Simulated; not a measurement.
# Ni2GaSc, PBE: a self-consistent calculation at fixed positions

Program: an electronic-structure code (development build), plane waves with its own PAW datasets. The cell is a known structure type with other elements put in, at an estimated volume. It was generated, and needn't be a real material.

## Input

Lengths are in Å, energies in eV and positions fractional. Keys for the starting density, mixing and convergence are left out.

```yaml
crystal:
  lattice:
    - [0.0, 3.004232, 3.004232]
    - [3.004232, 0.0, 3.004232]
    - [3.004232, 3.004232, 0.0]
  atoms:
    - { symbol: Ni, position: [0.25, 0.25, 0.25] }
    - { symbol: Ni, position: [0.75, 0.75, 0.75] }
    - { symbol: Ga, position: [0.0, 0.0, 0.0] }
    - { symbol: Sc, position: [0.5, 0.5, 0.5] }
kpoints:
  mp_grid: { grid: [5, 5, 5], shift: [0.0, 0.0, 0.0] }
magnetization:
  spin_polarized: false
scf:
  occupations: { method: fermi_dirac, width: 0.0633 }
  lower_state_search: "off"
hamiltonian:
  pseudopotentials: { kind: paw }
  xc: pbe
basis:
  ecutwfc: 420
```

## Result

- Free energy: -17600.5218 eV per cell, -4400.1305 eV per atom (its zero depends on the PAW datasets)
- Energy extrapolated to zero smearing: -17600.4976 eV per cell
- Valence electrons: 60
- k-points at the start of the run: 10
- Spin: not polarised

Electrons near each atom are the smooth valence density's integral over a sphere (radii in Å: Ni 1.38, Ga 1.40, Sc 1.40). The spheres may overlap, only waves up to 11 Å⁻¹ are summed, and the values aren't ionic charges.

| Atom | Electrons |
|---|---|
| Ni 1 | 17.81 |
| Ni 2 | 17.81 |
| Ga 3 | 12.40 |
| Sc 4 | 9.95 |

Long-wave Fourier components of the smooth valence density, as its integral over the cell times exp(-iG·r), in electrons:

| h k l | d, Å | Re | Im |
|---|---|---|---|
| 0 0 1 | 3.469 | 2.67 | 0.00 |
| 0 1 0 | 3.469 | 2.67 | 0.00 |
| 1 0 0 | 3.469 | 2.67 | 0.00 |
| 1 1 1 | 3.469 | 2.67 | 0.00 |
| 0 1 1 | 3.004 | -11.8 | 0.00 |
| 1 0 1 | 3.004 | -11.8 | 0.00 |
| 1 1 0 | 3.004 | -11.8 | 0.00 |
| 0 1 -1 | 2.124 | 33.6 | 0.00 |
| 1 0 -1 | 2.124 | 33.6 | 0.00 |
| 1 1 2 | 2.124 | 33.6 | 0.00 |
| 1 2 1 | 2.124 | 33.6 | 0.00 |
| 1 -1 0 | 2.124 | 33.6 | 0.00 |
| 2 1 1 | 2.124 | 33.6 | 0.00 |
| 0 1 2 | 1.812 | 2.87 | 0.00 |

This state isn't known to be the ground state.
